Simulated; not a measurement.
# K4H4O4, r2SCAN: a self-consistent calculation at fixed positions

Program: an electronic-structure code (development build), plane waves with its own PAW datasets. The cell is disordered. It was generated, and needn't be a real material.

## Input

Lengths are in Å, energies in eV and positions fractional. Keys for the starting density, mixing and convergence are left out.

```yaml
crystal:
  lattice:
    - [5.709661, 0.095843, -0.364608]
    - [0.947666, 5.52826, -0.123111]
    - [-0.449881, 0.326473, 5.60954]
  atoms:
    - { symbol: K, position: [0.54759, 0.924414, 0.240897] }
    - { symbol: K, position: [0.107499, 0.206954, 0.845348] }
    - { symbol: K, position: [0.818201, 0.755958, 0.781688] }
    - { symbol: K, position: [0.255147, 0.478772, 0.362298] }
    - { symbol: H, position: [0.938381, 0.883621, 0.174532] }
    - { symbol: H, position: [0.653099, 0.534425, 0.460051] }
    - { symbol: H, position: [0.601422, 0.322536, 0.18423] }
    - { symbol: H, position: [0.143136, 0.918262, 0.160998] }
    - { symbol: O, position: [0.817834, 0.524587, 0.174177] }
    - { symbol: O, position: [0.853462, 0.18791, 0.419475] }
    - { symbol: O, position: [0.680241, 0.228337, 0.642548] }
    - { symbol: O, position: [0.453552, 0.0759, 0.633482] }
kpoints:
  mp_grid: { grid: [3, 3, 3], shift: [0.5, 0.5, 0.0] }
magnetization:
  spin_polarized: false
scf:
  occupations: { method: cold, width: 0.1724 }
  lower_state_search: "off"
hamiltonian:
  pseudopotentials: { kind: paw }
  xc: r2scan
basis:
  ecutwfc: 500
```

## Result

- Free energy: -8495.3891 eV per cell, -707.9491 eV per atom (its zero depends on the PAW datasets)
- Energy extrapolated to zero smearing: -8495.3925 eV per cell
- Valence electrons: 64
- k-points at the start of the run: 14
- Spin: not polarised

Electrons near each atom are the smooth valence density's integral over a sphere (radii in Å: K 1.40, H 0.66, O 0.95). The spheres may overlap, only waves up to 11 Å⁻¹ are summed, and the values aren't ionic charges.

| Atom | Electrons |
|---|---|
| K 1 | 8.00 |
| K 2 | 7.93 |
| K 3 | 7.94 |
| K 4 | 7.92 |
| H 5 | 0.51 |
| H 6 | 0.53 |
| H 7 | 0.48 |
| H 8 | 0.61 |
| O 9 | 5.44 |
| O 10 | 5.40 |
| O 11 | 5.41 |
| O 12 | 5.52 |

Long-wave Fourier components of the smooth valence density, as the integral over the cell of the density times exp(-iG·r), in electrons:

| h k l | d, Å | Re | Im |
|---|---|---|---|
| 0 0 1 | 5.573 | -7.92 | -1.63 |
| 1 0 0 | 5.559 | -0.44 | 11.0 |
| 0 1 0 | 5.505 | 3.87 | -9.26 |
| 1 1 0 | 4.350 | -12.2 | 0.00 |
| 1 0 -1 | 4.266 | 8.35 | -4.35 |
| 0 1 1 | 4.017 | 4.43 | 15.6 |
| 0 1 -1 | 3.823 | -6.45 | -0.14 |
| 1 0 1 | 3.672 | 5.37 | 2.40 |
| 1 -1 0 | 3.583 | -3.56 | 3.22 |
| 1 1 -1 | 3.565 | -5.09 | -5.65 |
| 1 1 1 | 3.308 | -7.33 | -10.4 |
| 1 -1 -1 | 3.207 | 1.57 | -12.2 |
| 1 -1 1 | 2.852 | 14.2 | 2.23 |
| 0 0 2 | 2.787 | -13.4 | 1.09 |

This state isn't known to be the ground state.
